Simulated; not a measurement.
# AuSbMn, a composed functional: a self-consistent calculation at fixed positions

Program: an electronic-structure code (development build), plane waves with its own PAW datasets. The cell is a known structure type with other elements put in, at an estimated volume. It was generated, and needn't be a real material.

## Input

Lengths are in Å, energies in eV and positions fractional. Keys for the starting density, mixing and convergence are left out.

```yaml
crystal:
  lattice:
    - [0.0, 3.212868, 3.212868]
    - [3.212868, 0.0, 3.212868]
    - [3.212868, 3.212868, 0.0]
  atoms:
    - { symbol: Au, position: [0.5, 0.5, 0.5] }
    - { symbol: Sb, position: [0.0, 0.0, 0.0] }
    - { symbol: Mn, position: [0.25, 0.25, 0.25] }
kpoints:
  mp_grid: { grid: [3, 3, 3], shift: [0, 0, 0] }
magnetization:
  spin_polarized: false
scf:
  occupations: { method: fermi_dirac }
hamiltonian:
  pseudopotentials: { kind: paw }
  xc:
    exchange: pbe
    correlation: pbe
    exx: { coeff: 0.235, omega: 0.199 }
basis:
  ecutwfc: 420
```

## Result

The hybrid ran on the mesh above. Its free energy and density were then corrected to a 5×5×5 mesh, by adding the change that a PBE run showed between the two meshes.

- Free energy: -23535.5167 eV per cell, -7845.1722 eV per atom (its zero depends on the PAW datasets)
- Valence electrons: 49
- k-points at the start of the run: 4
- Spin: not polarised

Electrons near each atom are the smooth valence density's integral over a sphere (radii in Å: Au 1.40, Sb 1.40, Mn 1.40). The spheres may overlap, only waves up to 11 Å⁻¹ are summed, and the values aren't ionic charges.

| Atom | Electrons |
|---|---|
| Au 1 | 17.78 |
| Sb 2 | 13.06 |
| Mn 3 | 14.30 |

Long-wave Fourier components of the smooth valence density, as its integral over the cell times exp(-iG·r), in electrons:

| h k l | d, Å | Re | Im |
|---|---|---|---|
| 0 0 1 | 3.710 | -3.37 | -11.6 |
| 0 1 0 | 3.710 | -3.37 | -11.6 |
| 1 0 0 | 3.710 | -3.37 | -11.6 |
| 1 1 1 | 3.710 | -3.37 | 11.6 |
| 0 1 1 | 3.213 | 10.9 | 0.00 |
| 1 0 1 | 3.213 | 10.9 | 0.00 |
| 1 1 0 | 3.213 | 10.9 | 0.00 |
| 0 1 -1 | 2.272 | 23.8 | 0.00 |
| 1 0 -1 | 2.272 | 23.8 | 0.00 |
| 1 1 2 | 2.272 | 23.8 | 0.00 |
| 1 2 1 | 2.272 | 23.8 | 0.00 |
| 1 -1 0 | 2.272 | 23.8 | 0.00 |
| 2 1 1 | 2.272 | 23.8 | 0.00 |
| 0 1 2 | 1.937 | -1.12 | 7.20 |

This state isn't known to be the ground state.
